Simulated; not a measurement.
# YbCd, a composed functional: a self-consistent calculation at fixed positions

Program: an electronic-structure code (development build), plane waves with its own PAW datasets. The cell is a known structure type with other elements put in, then strained and with its atoms displaced. It was generated, and needn't be a real material.

## Input

Lengths are in Å, energies in eV and positions fractional. Keys for the starting density, mixing and convergence are left out.

```yaml
crystal:
  lattice:
    - [3.346433, 0.026181, -0.019201]
    - [0.026181, 3.410941, -0.033341]
    - [-0.019201, -0.033341, 3.381137]
  atoms:
    - { symbol: Yb, position: [0.991162, 0.017971, 0.990224] }
    - { symbol: Cd, position: [0.502593, 0.522043, 0.501092] }
kpoints:
  mp_grid: { grid: [3, 3, 3], shift: [0, 0, 0] }
magnetization:
  spin_polarized: false
scf:
  occupations: { method: fermi_dirac }
hamiltonian:
  pseudopotentials: { kind: paw }
  xc: { preset: r2scan0, exx: 0.289 }
basis:
  ecutwfc: 500
```

## Result

The hybrid ran on the mesh above. Its free energy and density were then corrected to a 5×5×5 mesh, by adding the change that an r2SCAN run showed between the two meshes.

- Free energy: -22066.6449 eV per cell, -11033.3224 eV per atom (its zero depends on the PAW datasets)
- Valence electrons: 44
- k-points at the start of the run: 14
- Spin: not polarised

Electrons near each atom are the smooth valence density's integral over a sphere (radii in Å: Yb 1.40, Cd 1.40). The spheres may overlap, only waves up to 11 Å⁻¹ are summed, and the values aren't ionic charges.

| Atom | Electrons |
|---|---|
| Yb 1 | 22.41 |
| Cd 2 | 19.13 |

Long-wave Fourier components of the smooth valence density, as the integral over the cell of the density times exp(-iG·r), in electrons:

| h k l | d, Å | Re | Im |
|---|---|---|---|
| 0 1 0 | 3.410 | 3.18 | 0.02 |
| 0 0 1 | 3.381 | 3.11 | 1.19 |
| 1 0 0 | 3.346 | 3.07 | 1.21 |
| 0 1 -1 | 2.425 | 25.3 | -3.97 |
| 1 1 0 | 2.407 | 25.3 | -2.55 |
| 1 0 -1 | 2.392 | 25.3 | -0.19 |
| 0 1 1 | 2.378 | 25.1 | -2.34 |
| 1 -1 0 | 2.370 | 25.0 | 3.72 |
| 1 0 1 | 2.365 | 25.1 | 1.39 |
| 1 1 -1 | 1.981 | 2.98 | -0.09 |
| 1 -1 1 | 1.946 | 2.60 | 1.65 |
| 1 1 1 | 1.941 | 3.01 | 1.47 |
| 1 -1 -1 | 1.936 | 2.89 | 0.12 |
| 0 2 0 | 1.705 | 16.7 | -4.22 |

This state isn't known to be the ground state.
